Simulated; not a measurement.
# Cl6Al2, a composed functional: a self-consistent calculation at fixed positions

Program: an electronic-structure code (development build), plane waves with its own PAW datasets. The cell is strained, with displaced atoms. It was generated, and needn't be a real material.

## Input

Lengths are in Å, energies in eV and positions fractional. Keys for the starting density, mixing and convergence are left out.

```yaml
crystal:
  lattice:
    - [2.840534, 5.054975, -0.081225]
    - [3.162765, -5.241185, -0.078673]
    - [2.112265, -0.059165, -5.886658]
  atoms:
    - { symbol: Cl, position: [0.427382, 0.07873, 0.215755] }
    - { symbol: Cl, position: [0.870992, 0.561739, 0.811467] }
    - { symbol: Cl, position: [0.537814, 0.924965, 0.768078] }
    - { symbol: Cl, position: [0.07794, 0.421467, 0.215016] }
    - { symbol: Cl, position: [0.159378, 0.203268, 0.755283] }
    - { symbol: Cl, position: [0.811251, 0.831585, 0.22323] }
    - { symbol: Al, position: [0.136843, 0.802588, 0.001169] }
    - { symbol: Al, position: [0.83386, 0.169667, 0.981322] }
kpoints:
  mp_grid: { grid: [2, 2, 2], shift: [0, 0, 0] }
magnetization:
  spin_polarized: false
scf:
  occupations: { method: fermi_dirac, width: 0.0137 }
hamiltonian:
  pseudopotentials: { kind: paw }
  xc:
    exchange: pbe
    correlation: pbe
    exx: { coeff: 0.472, omega: 0.102 }
basis:
  ecutwfc: 420
```

## Result

The hybrid ran on the mesh above. Its free energy and density were then corrected to a 4×4×3 mesh, by adding the change that a PBE run showed between the two meshes.

- Free energy: -7573.7238 eV per cell, -946.7155 eV per atom (its zero depends on the PAW datasets)
- Valence electrons: 48
- k-points at the start of the run: 8
- Spin: not polarised

Electrons near each atom are the smooth valence density's integral over a sphere (radii in Å: Cl 1.28, Al 1.40). The spheres may overlap, only waves up to 11 Å⁻¹ are summed, and the values aren't ionic charges.

| Atom | Electrons |
|---|---|
| Cl 1 | 6.31 |
| Cl 2 | 6.36 |
| Cl 3 | 6.34 |
| Cl 4 | 6.32 |
| Cl 5 | 6.39 |
| Cl 6 | 6.37 |
| Al 7 | 2.47 |
| Al 8 | 2.70 |

Long-wave Fourier components of the smooth valence density, as the integral over the cell of the density times exp(-iG·r), in electrons:

| h k l | d, Å | Re | Im |
|---|---|---|---|
| 0 0 1 | 5.828 | 10.1 | 0.02 |
| 1 -1 0 | 5.141 | -3.25 | 0.79 |
| 0 1 0 | 5.037 | 5.22 | -1.04 |
| 1 0 0 | 4.793 | 4.82 | 0.81 |
| 0 1 1 | 4.627 | 0.74 | -0.19 |
| 1 0 1 | 4.445 | 2.23 | 0.68 |
| 1 -1 1 | 3.861 | -1.85 | -1.08 |
| 1 -1 -1 | 3.850 | -2.36 | -1.06 |
| 0 1 -1 | 3.315 | -0.57 | 1.05 |
| 1 0 -1 | 3.239 | 1.68 | 1.42 |
| 1 -2 0 | 3.002 | -0.09 | 0.58 |
| 0 1 2 | 2.976 | -4.40 | -0.96 |
| 1 1 1 | 2.975 | 4.68 | 0.30 |
| 1 0 2 | 2.929 | -3.02 | 0.83 |

This state isn't known to be the ground state.
